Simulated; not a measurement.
# Ce2Cu2Ge6, PBE: a self-consistent calculation at fixed positions

Program: an electronic-structure code (development build), plane waves with its own PAW datasets. The cell is a known structure type with other elements put in, at an estimated volume. It was generated, and needn't be a real material.

## Input

Lengths are in Å, energies in eV and positions fractional. Keys for the starting density, mixing and convergence are left out.

```yaml
crystal:
  lattice:
    - [6.2160651, 0.0, 0.0]
    - [-3.10803255, 5.38327472, 0.0]
    - [0.0, 0.0, 5.78366976]
  atoms:
    - { symbol: Ce, position: [0.3333, 0.6667, 0.75] }
    - { symbol: Ce, position: [0.6666, 0.3333, 0.25] }
    - { symbol: Cu, position: [0.0, 0.0, 0.0] }
    - { symbol: Cu, position: [0.0, 0.0, 0.5] }
    - { symbol: Ge, position: [0.19308, 0.3862, 0.25] }
    - { symbol: Ge, position: [0.80688, 0.19308, 0.75] }
    - { symbol: Ge, position: [0.6138, 0.80688, 0.25] }
    - { symbol: Ge, position: [0.80692, 0.6138, 0.75] }
    - { symbol: Ge, position: [0.19312, 0.80692, 0.25] }
    - { symbol: Ge, position: [0.3862, 0.19312, 0.75] }
kpoints:
  mp_grid: { grid: [4, 4, 3], shift: [0.0, 0.0, 0.5] }
magnetization:
  spin_polarized: true
scf:
  occupations: { method: gaussian, width: 0.0126 }
hamiltonian:
  pseudopotentials: { kind: paw }
  xc: pbe
basis:
  ecutwfc: 420
```

## Result

- Free energy: -52174.0285 eV per cell, -5217.4028 eV per atom (its zero depends on the PAW datasets)
- Energy extrapolated to zero smearing: -52174.0276 eV per cell
- Valence electrons: 146
- k-points at the start of the run: 20
- Spin: collinear
- Total spin moment of the cell: about 1.9 μB

Electrons near each atom are the smooth valence density's integral over a sphere (radii in Å: Ce 1.40, Cu 1.40, Ge 1.40). The spheres may overlap, only waves up to 11 Å⁻¹ are summed, and the values aren't ionic charges. The spin moments are the program's own, from other spheres that don't overlap.

| Atom | Electrons | Spin moment, μB |
|---|---|---|
| Ce 1 | 9.38 | 0.72 |
| Ce 2 | 9.38 | 0.72 |
| Cu 3 | 18.64 | 0.02 |
| Cu 4 | 18.64 | 0.02 |
| Ge 5 | 13.00 | 0.01 |
| Ge 6 | 13.00 | 0.01 |
| Ge 7 | 13.00 | 0.01 |
| Ge 8 | 13.00 | 0.01 |
| Ge 9 | 13.00 | 0.01 |
| Ge 10 | 13.00 | 0.01 |

Long-wave Fourier components of the smooth valence density, as its integral over the cell times exp(-iG·r), in electrons:

| h k l | d, Å | Re | Im |
|---|---|---|---|
| 0 1 0 | 5.383 | 24.6 | 0.00 |
| 1 0 0 | 5.383 | 24.6 | 0.00 |
| 1 -1 0 | 5.383 | 24.6 | 0.00 |
| 0 1 1 | 3.941 | 15.4 | 0.00 |
| 0 1 -1 | 3.941 | -15.4 | 0.00 |
| 1 0 1 | 3.941 | -15.5 | 0.00 |
| 1 0 -1 | 3.941 | 15.5 | 0.00 |
| 1 -1 1 | 3.941 | 15.5 | 0.00 |
| 1 -1 -1 | 3.941 | -15.5 | 0.00 |
| 1 1 0 | 3.108 | 24.2 | 0.00 |
| 1 -2 0 | 3.108 | 24.2 | 0.00 |
| 2 -1 0 | 3.108 | 24.2 | 0.01 |
| 0 0 2 | 2.892 | -36.6 | 0.00 |
| 0 2 0 | 2.692 | -0.77 | 0.00 |

This state isn't known to be the ground state. An open f shell has many self-consistent states, and a run often ends in a higher one.
